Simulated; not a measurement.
# MnO3, PBE: a self-consistent calculation at fixed positions

Program: an electronic-structure code (development build), plane waves with its own PAW datasets. The system is an isolated atom, molecule or cluster in a periodic box.

## Input

Lengths are in Å, energies in eV and positions fractional. Keys for the starting density, mixing and convergence are left out.

```yaml
crystal:
  lattice:
    - [11.176279, 0.0, 0.0]
    - [0.0, 11.176279, 0.0]
    - [0.0, 0.0, 11.176279]
  atoms:
    - { symbol: Mn, position: [0.5, 0.5, 0.5], spin: 4.5 }
    - { symbol: O, position: [0.626842191, 0.61517271, 0.5090085] }
    - { symbol: O, position: [0.373157809, 0.61517271, 0.4909915] }
    - { symbol: O, position: [0.626842191, 0.38482729, 0.5090085] }
kpoints:
  mp_grid: { grid: [1, 1, 1], shift: [0.0, 0.0, 0.0] }
magnetization:
  spin_polarized: true
scf:
  occupations: { method: fermi_dirac }
hamiltonian:
  pseudopotentials: { kind: paw }
  xc: pbe
basis:
  ecutwfc: 420
```

## Result

- Free energy: -5591.8476 eV per cell, -1397.9619 eV per atom (its zero depends on the PAW datasets)
- Energy extrapolated to zero smearing: -5591.8198 eV per cell
- Valence electrons: 33
- k-points at the start of the run: 1
- Spin: collinear
- Total spin moment of the cell: about 1.0 μB

Electrons near each atom are the smooth valence density's integral over a sphere (radii in Å: Mn 1.40, O 0.95). The spheres may overlap, only waves up to 11 Å⁻¹ are summed, and the values aren't ionic charges. The spin moments are the program's own, from other spheres that don't overlap.

| Atom | Electrons | Spin moment, μB |
|---|---|---|
| Mn 1 | 14.49 | 2.71 |
| O 2 | 5.26 | -0.71 |
| O 3 | 5.31 | -0.62 |
| O 4 | 5.30 | -0.68 |

Long-wave Fourier components of the smooth valence density, as its integral over the cell times exp(-iG·r), in electrons:

| h k l | d, Å | Re | Im |
|---|---|---|---|
| 0 0 1 | 11.176 | -32.0 | 0.34 |
| 0 1 0 | 11.176 | -27.5 | 4.05 |
| 1 0 0 | 11.176 | -26.6 | 4.35 |
| 0 1 1 | 7.903 | 26.9 | -4.17 |
| 0 1 -1 | 7.903 | 26.5 | -3.67 |
| 1 0 1 | 7.903 | 25.1 | -4.44 |
| 1 0 -1 | 7.903 | 26.5 | -3.97 |
| 1 1 0 | 7.903 | 25.6 | -5.92 |
| 1 -1 0 | 7.903 | 19.8 | -0.41 |
| 1 1 1 | 6.453 | -24.5 | 5.76 |
| 1 1 -1 | 6.453 | -25.3 | 5.72 |
| 1 -1 1 | 6.453 | -18.6 | 0.72 |
| 1 -1 -1 | 6.453 | -20.0 | 0.07 |
| 0 0 2 | 5.588 | 29.4 | -0.62 |

This state isn't known to be the ground state.
